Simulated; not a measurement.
# Sr4Si4N8, PBE: a self-consistent calculation at fixed positions

Program: an electronic-structure code (development build), plane waves with its own PAW datasets. The cell is disordered. It was generated, and needn't be a real material.

## Input

Lengths are in Å, energies in eV and positions fractional. Keys for the starting density, mixing and convergence are left out.

```yaml
crystal:
  lattice:
    - [5.140406, 0.966329, 0.415242]
    - [0.393314, 7.81509, -0.387746]
    - [-1.760277, -0.20182, 5.463132]
  atoms:
    - { symbol: Sr, position: [0.031513, 0.567867, 0.406299] }
    - { symbol: Sr, position: [0.085087, 0.226183, 0.849564] }
    - { symbol: Sr, position: [0.566713, 0.950868, 0.600276] }
    - { symbol: Sr, position: [0.590467, 0.573161, 0.804931] }
    - { symbol: Si, position: [0.717293, 0.341449, 0.165531] }
    - { symbol: Si, position: [0.995761, 0.08453, 0.283001] }
    - { symbol: Si, position: [0.47715, 0.623582, 0.267099] }
    - { symbol: Si, position: [0.546212, 0.111046, 0.189762] }
    - { symbol: "N", position: [0.112413, 0.866612, 0.5701] }
    - { symbol: "N", position: [0.94874, 0.959512, 0.957719] }
    - { symbol: "N", position: [0.266877, 0.245214, 0.48343] }
    - { symbol: "N", position: [0.282085, 0.955322, 0.108909] }
    - { symbol: "N", position: [0.525174, 0.261983, 0.771654] }
    - { symbol: "N", position: [0.195738, 0.76437, 0.953165] }
    - { symbol: "N", position: [0.62702, 0.806421, 0.141394] }
    - { symbol: "N", position: [0.665567, 0.271696, 0.519645] }
kpoints:
  mp_grid: { grid: [4, 3, 3], shift: [0.5, 0.0, 0.5] }
magnetization:
  spin_polarized: false
scf:
  occupations: { method: fermi_dirac }
  lower_state_search: "off"
hamiltonian:
  pseudopotentials: { kind: paw }
  xc: pbe
basis:
  ecutwfc: 420
```

## Result

- Free energy: -19775.1487 eV per cell, -1235.9468 eV per atom (its zero depends on the PAW datasets)
- Energy extrapolated to zero smearing: -19775.0219 eV per cell
- Valence electrons: 96
- k-points at the start of the run: 18
- Spin: not polarised

Electrons near each atom are the smooth valence density's integral over a sphere (radii in Å: Sr 1.40, Si 1.40, N 1.02). The spheres may overlap, only waves up to 11 Å⁻¹ are summed, and the values aren't ionic charges.

| Atom | Electrons |
|---|---|
| Sr 1 | 8.29 |
| Sr 2 | 8.32 |
| Sr 3 | 8.28 |
| Sr 4 | 8.30 |
| Si 5 | 3.88 |
| Si 6 | 3.90 |
| Si 7 | 3.58 |
| Si 8 | 3.81 |
| N 9 | 4.49 |
| N 10 | 4.70 |
| N 11 | 4.62 |
| N 12 | 4.82 |
| N 13 | 4.64 |
| N 14 | 4.55 |
| N 15 | 4.65 |
| N 16 | 4.64 |

Long-wave Fourier components of the smooth valence density, as the integral over the cell of the density times exp(-iG·r), in electrons:

| h k l | d, Å | Re | Im |
|---|---|---|---|
| 0 1 0 | 7.618 | 8.67 | -1.70 |
| 0 0 1 | 5.581 | -1.62 | 5.79 |
| 1 0 0 | 4.987 | -4.31 | -1.80 |
| 1 1 0 | 4.652 | 2.50 | -4.80 |
| 0 1 -1 | 4.607 | -1.47 | 4.63 |
| 0 1 1 | 4.404 | 9.86 | 4.96 |
| 1 0 -1 | 4.196 | 1.73 | 3.21 |
| 1 1 -1 | 4.062 | 9.20 | -15.8 |
| 1 -1 0 | 3.816 | 0.15 | -4.92 |
| 0 2 0 | 3.809 | -5.16 | 1.69 |
| 1 2 0 | 3.396 | 0.97 | 3.16 |
| 1 -1 -1 | 3.381 | 7.91 | -3.72 |
| 1 0 1 | 3.374 | 0.77 | -4.47 |
| 1 1 1 | 3.227 | 9.33 | -4.00 |

This state isn't known to be the ground state.
